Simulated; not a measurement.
# Nd4Bi2Zn10, a composed functional +U: a self-consistent calculation at fixed positions

Program: an electronic-structure code (development build), plane waves with its own PAW datasets. The cell is a known structure type with other elements put in, at an estimated volume. It was generated, and needn't be a real material.

## Input

Lengths are in Å, energies in eV and positions fractional. Keys for the starting density, mixing and convergence are left out.

```yaml
crystal:
  lattice:
    - [4.457082, 0.0, 0.0]
    - [2.228541, -8.306681, 0.0]
    - [0.0, 0.0, -9.113961]
  atoms:
    - { symbol: Nd, position: [0.79623, 0.40754, 0.75] }
    - { symbol: Nd, position: [0.20377, 0.59246, 0.25] }
    - { symbol: Nd, position: [0.0, 0.0, 0.0] }
    - { symbol: Nd, position: [0.0, 0.0, 0.5] }
    - { symbol: Bi, position: [0.44645, 0.1071, 0.75] }
    - { symbol: Bi, position: [0.55355, 0.8929, 0.25] }
    - { symbol: Zn, position: [0.18524, 0.62952, 0.89111] }
    - { symbol: Zn, position: [0.81476, 0.37048, 0.39111] }
    - { symbol: Zn, position: [0.81476, 0.37048, 0.10889] }
    - { symbol: Zn, position: [0.18524, 0.62952, 0.60889] }
    - { symbol: Zn, position: [0.34238, 0.31524, 0.98427] }
    - { symbol: Zn, position: [0.65762, 0.68476, 0.48427] }
    - { symbol: Zn, position: [0.65762, 0.68476, 0.01573] }
    - { symbol: Zn, position: [0.34238, 0.31524, 0.51573] }
    - { symbol: Zn, position: [0.60771, 0.78458, 0.75] }
    - { symbol: Zn, position: [0.39229, 0.21542, 0.25] }
kpoints:
  mp_grid: { grid: [4, 2, 2], shift: [0.5, 0.5, 0.5] }
magnetization:
  spin_polarized: false
scf:
  occupations: { method: fermi_dirac }
hamiltonian:
  pseudopotentials: { kind: paw }
  xc: { exchange: { b88: 0.32, pbe: 0.68 }, correlation: pbe }
  hubbard:
    projectors: all-electron-ortho-atomic
    sites: [{ species: Nd, l: f, u_eff: 5.93 }]
basis:
  ecutwfc: 420
```

## Result

- Free energy: -87389.4177 eV per cell, -5461.8386 eV per atom (its zero depends on the PAW datasets)
- Energy extrapolated to zero smearing: -87389.1826 eV per cell
- Valence electrons: 206
- k-points at the start of the run: 8 (the crystal's symmetry wasn't imposed)
- Spin: not polarised

Electrons near each atom are the smooth valence density's integral over a sphere (radii in Å: Nd 1.40, Bi 1.40, Zn 1.40). The spheres may overlap, only waves up to 11 Å⁻¹ are summed, and the values aren't ionic charges.

| Atom | Electrons |
|---|---|
| Nd 1 | 11.65 |
| Nd 2 | 11.65 |
| Nd 3 | 11.57 |
| Nd 4 | 11.57 |
| Bi 5 | 13.11 |
| Bi 6 | 13.11 |
| Zn 7 | 11.36 |
| Zn 8 | 11.36 |
| Zn 9 | 11.36 |
| Zn 10 | 11.36 |
| Zn 11 | 11.39 |
| Zn 12 | 11.39 |
| Zn 13 | 11.39 |
| Zn 14 | 11.39 |
| Zn 15 | 11.27 |
| Zn 16 | 11.27 |

Eigenvalues of the Hubbard occupation matrices (for one spin):

- Nd 1 4f: 0.00 0.00 0.00 0.00 0.00 0.74 0.98
- Nd 2 4f: 0.00 0.00 0.00 0.00 0.00 0.74 0.98
- Nd 3 4f: 0.00 0.00 0.00 0.00 0.00 0.81 0.98
- Nd 4 4f: 0.00 0.00 0.00 0.00 0.00 0.81 0.98

Long-wave Fourier components of the smooth valence density, as its integral over the cell times exp(-iG·r), in electrons:

| h k l | d, Å | Re | Im |
|---|---|---|---|
| 0 1 0 | 8.307 | -19.1 | 0.00 |
| 0 1 1 | 6.139 | -9.07 | 0.00 |
| 0 1 -1 | 6.139 | 9.06 | 0.00 |
| 0 0 2 | 4.557 | 5.43 | 0.00 |
| 1 0 0 | 4.305 | -17.7 | 0.00 |
| 1 1 0 | 4.305 | -17.7 | 0.00 |
| 0 2 0 | 4.153 | -16.7 | 0.00 |
| 0 1 2 | 3.995 | -8.15 | 0.00 |
| 0 1 -2 | 3.995 | -8.15 | 0.00 |
| 1 0 1 | 3.893 | 3.54 | 0.00 |
| 1 0 -1 | 3.893 | -3.55 | 0.00 |
| 1 1 1 | 3.893 | -3.52 | 0.00 |
| 1 1 -1 | 3.893 | 3.52 | 0.00 |
| 0 2 1 | 3.779 | 16.9 | 0.00 |

A later search on this cell and these settings reached a lower state, so the state above isn't the ground state.
